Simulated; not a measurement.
# BeF6Rh, r2SCAN: a self-consistent calculation at fixed positions

Program: an electronic-structure code (development build), plane waves with its own PAW datasets. The cell is a known structure type with other elements put in, at an estimated volume. It was generated, and needn't be a real material.

## Input

Lengths are in Å, energies in eV and positions fractional. Keys for the starting density, mixing and convergence are left out.

```yaml
crystal:
  lattice:
    - [2.368681, 4.102673, 0.0]
    - [-2.368681, 4.102673, 0.0]
    - [0.0, -2.735113, 4.288785]
  atoms:
    - { symbol: Be, position: [0.5, 0.5, 0.5] }
    - { symbol: F, position: [0.239, 0.619, 0.76] }
    - { symbol: F, position: [0.902, 0.239, 0.76] }
    - { symbol: F, position: [0.619, 0.902, 0.76] }
    - { symbol: F, position: [0.761, 0.381, 0.24] }
    - { symbol: F, position: [0.098, 0.761, 0.24] }
    - { symbol: F, position: [0.381, 0.098, 0.24] }
    - { symbol: Rh, position: [0.0, 0.0, 0.0] }
kpoints:
  mp_grid: { grid: [5, 5, 4], shift: [0.0, 0.0, 0.5] }
magnetization:
  spin_polarized: false
scf:
  occupations: { method: methfessel_paxton, width: 0.2326 }
  lower_state_search: "off"
hamiltonian:
  pseudopotentials: { kind: paw }
  xc: r2scan
basis:
  ecutwfc: 500
```

## Result

- Free energy: -11365.4618 eV per cell, -1420.6827 eV per atom (its zero depends on the PAW datasets)
- Energy extrapolated to zero smearing: -11365.4537 eV per cell
- Valence electrons: 61
- k-points at the start of the run: 50
- Spin: not polarised

Electrons near each atom are the smooth valence density's integral over a sphere (radii in Å: Be 1.31, F 0.96, Rh 1.40). The spheres may overlap, only waves up to 11 Å⁻¹ are summed, and the values aren't ionic charges.

| Atom | Electrons |
|---|---|
| Be 1 | 1.85 |
| F 2 | 6.82 |
| F 3 | 6.82 |
| F 4 | 6.82 |
| F 5 | 6.82 |
| F 6 | 6.82 |
| F 7 | 6.82 |
| Rh 8 | 18.50 |

Long-wave Fourier components of the smooth valence density, as its integral over the cell times exp(-iG·r), in electrons:

| h k l | d, Å | Re | Im |
|---|---|---|---|
| 0 0 1 | 4.289 | 14.5 | 0.00 |
| 1 0 0 | 3.909 | 13.6 | 0.00 |
| 0 1 0 | 3.909 | 13.6 | 0.00 |
| 1 1 -1 | 3.909 | 13.6 | 0.00 |
| 1 0 -1 | 3.459 | 15.0 | 0.00 |
| 0 1 -1 | 3.459 | 15.0 | 0.00 |
| 1 1 0 | 3.459 | 15.0 | 0.00 |
| 0 1 1 | 2.531 | 6.59 | 0.00 |
| 1 0 1 | 2.531 | 6.59 | 0.00 |
| 1 1 -2 | 2.531 | 6.59 | 0.00 |
| 1 -1 0 | 2.369 | -5.16 | 0.00 |
| 2 1 -1 | 2.369 | -5.16 | 0.00 |
| 1 2 -1 | 2.369 | -5.16 | 0.00 |
| 0 1 -2 | 2.180 | 6.50 | 0.00 |

This state isn't known to be the ground state.
